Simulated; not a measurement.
# Te4Os2Li2, HSE06: a self-consistent calculation at fixed positions

Program: an electronic-structure code (development build), plane waves with its own PAW datasets. The cell is a known structure type with other elements put in, then strained and with its atoms displaced. It was generated, and needn't be a real material.

## Input

Lengths are in Å, energies in eV and positions fractional. Keys for the starting density, mixing and convergence are left out.

```yaml
crystal:
  lattice:
    - [0.21755, 6.352482, -0.075185]
    - [6.393566, 0.21755, -0.121649]
    - [3.417506, 3.354206, -6.116981]
  atoms:
    - { symbol: Te, position: [0.400357, 0.331636, 0.797352] }
    - { symbol: Te, position: [0.726559, 0.186922, 0.190219] }
    - { symbol: Te, position: [0.890289, 0.903225, 0.752746] }
    - { symbol: Te, position: [0.147808, 0.588357, 0.243039] }
    - { symbol: Os, position: [0.991056, 0.004489, 0.001223] }
    - { symbol: Os, position: [0.741863, 0.259179, 0.506087] }
    - { symbol: Li, position: [0.469049, 0.50939, 0.010331] }
    - { symbol: Li, position: [0.267549, 0.743593, 0.471823] }
kpoints:
  mp_grid: { grid: [2, 2, 2], shift: [0, 0, 0] }
magnetization:
  spin_polarized: false
scf:
  occupations: { method: fermi_dirac }
hamiltonian:
  pseudopotentials: { kind: paw }
  xc: hse06
basis:
  ecutwfc: 420
```

## Result

The hybrid ran on the mesh above. Its free energy and density were then corrected to a 3×3×3 mesh, by adding the change that a PBE run showed between the two meshes.

- Free energy: -51115.8297 eV per cell, -6389.4787 eV per atom (its zero depends on the PAW datasets)
- Valence electrons: 102
- k-points at the start of the run: 8
- Spin: not polarised

Electrons near each atom are the smooth valence density's integral over a sphere (radii in Å: Te 1.40, Os 1.40, Li 1.40). The spheres may overlap, only waves up to 11 Å⁻¹ are summed, and the values aren't ionic charges.

| Atom | Electrons |
|---|---|
| Te 1 | 14.18 |
| Te 2 | 14.31 |
| Te 3 | 14.13 |
| Te 4 | 14.18 |
| Os 5 | 14.79 |
| Os 6 | 14.69 |
| Li 7 | 3.05 |
| Li 8 | 2.41 |

Long-wave Fourier components of the smooth valence density, as its integral over the cell times exp(-iG·r), in electrons:

| h k l | d, Å | Re | Im |
|---|---|---|---|
| 0 0 1 | 6.014 | 9.96 | 0.20 |
| 0 1 1 | 5.723 | 11.7 | 14.8 |
| 1 0 1 | 5.659 | 8.18 | -14.8 |
| 1 0 0 | 5.560 | 15.7 | 14.4 |
| 0 1 0 | 5.553 | 8.25 | -20.5 |
| 1 1 1 | 4.657 | -1.77 | 0.67 |
| 1 -1 0 | 4.352 | 0.12 | 3.98 |
| 1 1 2 | 3.760 | 16.2 | -42.3 |
| 1 1 0 | 3.609 | 35.3 | 38.0 |
| 1 -1 -1 | 3.543 | 13.7 | -37.0 |
| 1 -1 1 | 3.509 | 33.2 | 41.0 |
| 0 1 2 | 3.452 | 6.53 | -9.90 |
| 1 0 2 | 3.422 | 12.2 | 3.96 |
| 1 0 -1 | 3.357 | 6.51 | -1.54 |

This state isn't known to be the ground state.
